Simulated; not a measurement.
# Cu2Bi4Pt8, r2SCAN +U: a self-consistent calculation at fixed positions

Program: an electronic-structure code (development build), plane waves with its own PAW datasets. The cell is a known structure type with other elements put in, at an estimated volume. It was generated, and needn't be a real material.

## Input

Lengths are in Å, energies in eV and positions fractional. Keys for the starting density, mixing and convergence are left out.

```yaml
crystal:
  lattice:
    - [0.0, 0.0, 6.353153]
    - [4.636173, -4.636173, 3.176576]
    - [4.636173, 4.636173, -3.176576]
  atoms:
    - { symbol: Cu, position: [0.1763, 0.0, 0.0] }
    - { symbol: Cu, position: [0.671, 0.0, 0.0] }
    - { symbol: Bi, position: [0.3316, 0.8367, 0.4999] }
    - { symbol: Bi, position: [0.1683, 0.5001, 0.8367] }
    - { symbol: Bi, position: [0.6684, 0.1633, 0.5001] }
    - { symbol: Bi, position: [0.8317, 0.4999, 0.1633] }
    - { symbol: Pt, position: [0.857, 0.895, 0.301] }
    - { symbol: Pt, position: [0.752, 0.699, 0.895] }
    - { symbol: Pt, position: [0.451, 0.105, 0.699] }
    - { symbol: Pt, position: [0.556, 0.301, 0.105] }
    - { symbol: Pt, position: [0.262, 0.101, 0.303] }
    - { symbol: Pt, position: [0.363, 0.697, 0.101] }
    - { symbol: Pt, position: [0.06, 0.899, 0.697] }
    - { symbol: Pt, position: [0.959, 0.303, 0.899] }
kpoints:
  mp_grid: { grid: [4, 3, 3], shift: [0.0, 0.5, 0.5] }
magnetization:
  spin_polarized: false
scf:
  occupations: { method: fermi_dirac }
  lower_state_search: "off"
hamiltonian:
  pseudopotentials: { kind: paw }
  xc: r2scan
  hubbard:
    projectors: all-electron-ortho-atomic
    sites: [{ species: Cu, l: d, u: 7.01, j: 0.43 }]
basis:
  ecutwfc: 500
```

## Result

- Free energy: -163183.0209 eV per cell, -11655.9301 eV per atom (its zero depends on the PAW datasets)
- Energy extrapolated to zero smearing: -163182.9371 eV per cell
- Valence electrons: 242
- k-points at the start of the run: 19
- Spin: not polarised

Electrons near each atom are the smooth valence density's integral over a sphere (radii in Å: Cu 1.40, Bi 1.40, Pt 1.40). The spheres may overlap, only waves up to 11 Å⁻¹ are summed, and the values aren't ionic charges.

| Atom | Electrons |
|---|---|
| Cu 1 | 20.83 |
| Cu 2 | 20.86 |
| Bi 3 | 13.37 |
| Bi 4 | 13.37 |
| Bi 5 | 13.37 |
| Bi 6 | 13.37 |
| Pt 7 | 17.56 |
| Pt 8 | 17.56 |
| Pt 9 | 17.56 |
| Pt 10 | 17.56 |
| Pt 11 | 17.58 |
| Pt 12 | 17.58 |
| Pt 13 | 17.58 |
| Pt 14 | 17.58 |

Eigenvalues of the Hubbard occupation matrices (for one spin):

- Cu 1 3d: 0.95 0.99 0.99 0.99 0.99
- Cu 2 3d: 0.95 0.99 0.99 0.99 0.99

Long-wave Fourier components of the smooth valence density, as its integral over the cell times exp(-iG·r), in electrons:

| h k l | d, Å | Re | Im |
|---|---|---|---|
| 0 1 0 | 6.556 | 54.1 | 0.00 |
| 0 0 1 | 6.556 | 54.1 | 0.00 |
| 1 0 0 | 5.241 | -1.81 | -0.94 |
| 1 1 0 | 5.241 | -1.81 | -0.94 |
| 1 0 -1 | 5.241 | -1.81 | -0.94 |
| 1 1 -1 | 5.241 | -1.81 | -0.94 |
| 0 1 1 | 4.636 | -18.8 | 0.00 |
| 0 1 -1 | 4.636 | -18.8 | 0.00 |
| 1 0 1 | 3.473 | 11.5 | 23.7 |
| 1 2 0 | 3.473 | 11.5 | 23.7 |
| 1 -1 0 | 3.473 | -11.2 | -23.8 |
| 1 1 1 | 3.473 | -11.2 | -23.8 |
| 1 2 -1 | 3.473 | -11.2 | -23.8 |
| 1 -1 -1 | 3.473 | 11.5 | 23.7 |

This state isn't known to be the ground state.
